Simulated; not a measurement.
# Zn6Ge3La2, a composed functional: a self-consistent calculation at fixed positions

Program: an electronic-structure code (development build), plane waves with its own PAW datasets. The cell matches entry 1533546 of the Crystallography Open Database, at 1.012 times its volume per atom.

## Input

Lengths are in Å, energies in eV and positions fractional. Keys for the starting density, mixing and convergence are left out.

```yaml
crystal:
  lattice:
    - [7.740314, 0.0, 0.0]
    - [-3.870157, 6.703312, 0.0]
    - [0.0, 0.0, 4.166564]
  atoms:
    - { symbol: Zn, position: [0.188, 0.0, 0.0] }
    - { symbol: Zn, position: [0.812, 0.812, 0.0] }
    - { symbol: Zn, position: [0.0, 0.188, 0.0] }
    - { symbol: Ge, position: [0.3775, 0.0, 0.5] }
    - { symbol: Ge, position: [0.6225, 0.6225, 0.5] }
    - { symbol: Ge, position: [0.0, 0.3775, 0.5] }
    - { symbol: La, position: [0.3333, 0.6667, 0.0] }
    - { symbol: La, position: [0.6667, 0.3333, 0.0] }
    - { symbol: Zn, position: [0.7089, 0.0, 0.5] }
    - { symbol: Zn, position: [0.2911, 0.2911, 0.5] }
    - { symbol: Zn, position: [0.0, 0.7089, 0.5] }
kpoints:
  mp_grid: { grid: [3, 3, 4], shift: [0.0, 0.0, 0.0] }
magnetization:
  spin_polarized: false
scf:
  occupations: { method: fermi_dirac }
  lower_state_search: "off"
hamiltonian:
  pseudopotentials: { kind: paw }
  xc: { exchange: { slater: 0.64, b88: 0.36 }, correlation: lyp }
basis:
  ecutwfc: 420
```

## Result

- Free energy: -44409.5815 eV per cell, -4037.2347 eV per atom (its zero depends on the PAW datasets)
- Energy extrapolated to zero smearing: -44409.5476 eV per cell
- Valence electrons: 136
- k-points at the start of the run: 12
- Spin: not polarised

Electrons near each atom are the smooth valence density's integral over a sphere (radii in Å: Zn 1.40, Ge 1.40, La 1.40). The spheres may overlap, only waves up to 11 Å⁻¹ are summed, and the values aren't ionic charges.

| Atom | Electrons |
|---|---|
| Zn 1 | 11.45 |
| Zn 2 | 11.45 |
| Zn 3 | 11.45 |
| Ge 4 | 13.17 |
| Ge 5 | 13.17 |
| Ge 6 | 13.17 |
| La 7 | 8.20 |
| La 8 | 8.20 |
| Zn 9 | 11.25 |
| Zn 10 | 11.25 |
| Zn 11 | 11.25 |

Long-wave Fourier components of the smooth valence density, as its integral over the cell times exp(-iG·r), in electrons:

| h k l | d, Å | Re | Im |
|---|---|---|---|
| 0 1 0 | 6.703 | 10.5 | 0.00 |
| 1 0 0 | 6.703 | 10.5 | 0.00 |
| 1 -1 0 | 6.703 | 10.5 | 0.00 |
| 0 0 1 | 4.167 | -21.6 | 0.00 |
| 1 1 0 | 3.870 | -16.7 | -14.2 |
| 2 -1 0 | 3.870 | -16.7 | 14.2 |
| 1 -2 0 | 3.870 | -16.7 | -14.2 |
| 0 1 1 | 3.539 | 11.2 | 0.00 |
| 0 1 -1 | 3.539 | 11.2 | 0.00 |
| 1 0 1 | 3.539 | 11.2 | 0.00 |
| 1 0 -1 | 3.539 | 11.2 | 0.00 |
| 1 -1 1 | 3.539 | 11.2 | 0.00 |
| 1 -1 -1 | 3.539 | 11.2 | 0.00 |
| 0 2 0 | 3.352 | -4.15 | 0.00 |

This state isn't known to be the ground state.
